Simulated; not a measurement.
# GeNbF6, PBE +U with spin-orbit coupling: a self-consistent calculation at fixed positions

Program: an electronic-structure code (development build), plane waves with its own PAW datasets. The cell is a known structure type with other elements put in, at an estimated volume. It was generated, and needn't be a real material.

## Input

Lengths are in Å, energies in eV and positions fractional. Keys for the starting density, mixing and convergence are left out.

```yaml
crystal:
  lattice:
    - [2.675719, 4.634475, 0.0]
    - [-2.675719, 4.634475, 0.0]
    - [0.0, -3.08965, 4.660995]
  atoms:
    - { symbol: Ge, position: [0.0, 0.0, 0.0] }
    - { symbol: Nb, position: [0.5, 0.5, 0.5], spin: 1, spin_axis: [0.5, 0.86603, 0.0] }
    - { symbol: F, position: [0.421, 0.809, 0.249] }
    - { symbol: F, position: [0.019, 0.421, 0.249] }
    - { symbol: F, position: [0.809, 0.019, 0.249] }
    - { symbol: F, position: [0.579, 0.191, 0.751] }
    - { symbol: F, position: [0.981, 0.579, 0.751] }
    - { symbol: F, position: [0.191, 0.981, 0.751] }
kpoints:
  mp_grid: { grid: [4, 4, 4], shift: [0.0, 0.0, 0.0] }
magnetization:
  noncollinear: true
  spin_orbit: true
scf:
  occupations: { method: fermi_dirac }
hamiltonian:
  pseudopotentials: { kind: paw_fr }
  xc: pbe
  hubbard:
    projectors: all-electron-ortho-atomic
    sites: [{ species: Nb, l: d, u: 2.92, j: 0.98 }]
basis:
  ecutwfc: 420
```

## Result

- Free energy: -13697.1342 eV per cell, -1712.1418 eV per atom (its zero depends on the PAW datasets)
- Energy extrapolated to zero smearing: -13697.0880 eV per cell
- Valence electrons: 69
- k-points at the start of the run: 36
- Spin: spinor wavefunctions
- Total spin moment of the cell: about (1.8, 2.1, -0.3) μB

Electrons near each atom are the smooth valence density's integral over a sphere (radii in Å: Ge 1.40, Nb 1.40, F 0.96). The spheres may overlap, only waves up to 11 Å⁻¹ are summed, and the values aren't ionic charges. The spin moments are the program's own, under a smooth weight round each atom that overlaps its neighbours', so an atom can show some of a neighbour's spin and they needn't add up to the total.

| Atom | Electrons | Spin moment (x, y, z), μB |
|---|---|---|
| Ge 1 | 12.98 | 0.03, 0.04, -0.01 |
| Nb 2 | 10.76 | 1.09, 1.27, -0.22 |
| F 3 | 6.64 | 0.04, 0.04, -0.01 |
| F 4 | 6.64 | 0.04, 0.04, -0.01 |
| F 5 | 6.64 | 0.04, 0.04, -0.01 |
| F 6 | 6.64 | 0.04, 0.04, -0.01 |
| F 7 | 6.64 | 0.04, 0.04, -0.01 |
| F 8 | 6.64 | 0.04, 0.04, -0.01 |

Eigenvalues of the Hubbard occupation matrices (spin and orbital together):

- Nb 2 4d: 0.03 0.04 0.04 0.12 0.12 0.12 0.12 0.75 0.96 0.97

Long-wave Fourier components of the smooth valence density, as its integral over the cell times exp(-iG·r), in electrons:

| h k l | d, Å | Re | Im |
|---|---|---|---|
| 0 0 1 | 4.661 | 2.21 | 0.00 |
| 0 1 0 | 4.399 | 8.02 | 0.00 |
| 1 0 0 | 4.399 | 8.02 | 0.00 |
| 1 1 -1 | 4.399 | 8.02 | 0.00 |
| 0 1 -1 | 3.863 | 14.8 | 0.00 |
| 1 0 -1 | 3.863 | 14.8 | 0.00 |
| 1 1 0 | 3.863 | 14.8 | 0.00 |
| 0 1 1 | 2.791 | 18.8 | 0.00 |
| 1 0 1 | 2.791 | 18.8 | 0.00 |
| 1 1 -2 | 2.791 | 18.8 | 0.00 |
| 1 -1 0 | 2.676 | 1.28 | 0.00 |
| 1 2 -1 | 2.676 | 1.28 | 0.00 |
| 2 1 -1 | 2.676 | 1.28 | 0.00 |
| 0 1 -2 | 2.394 | -1.46 | 0.00 |

This state isn't known to be the ground state.
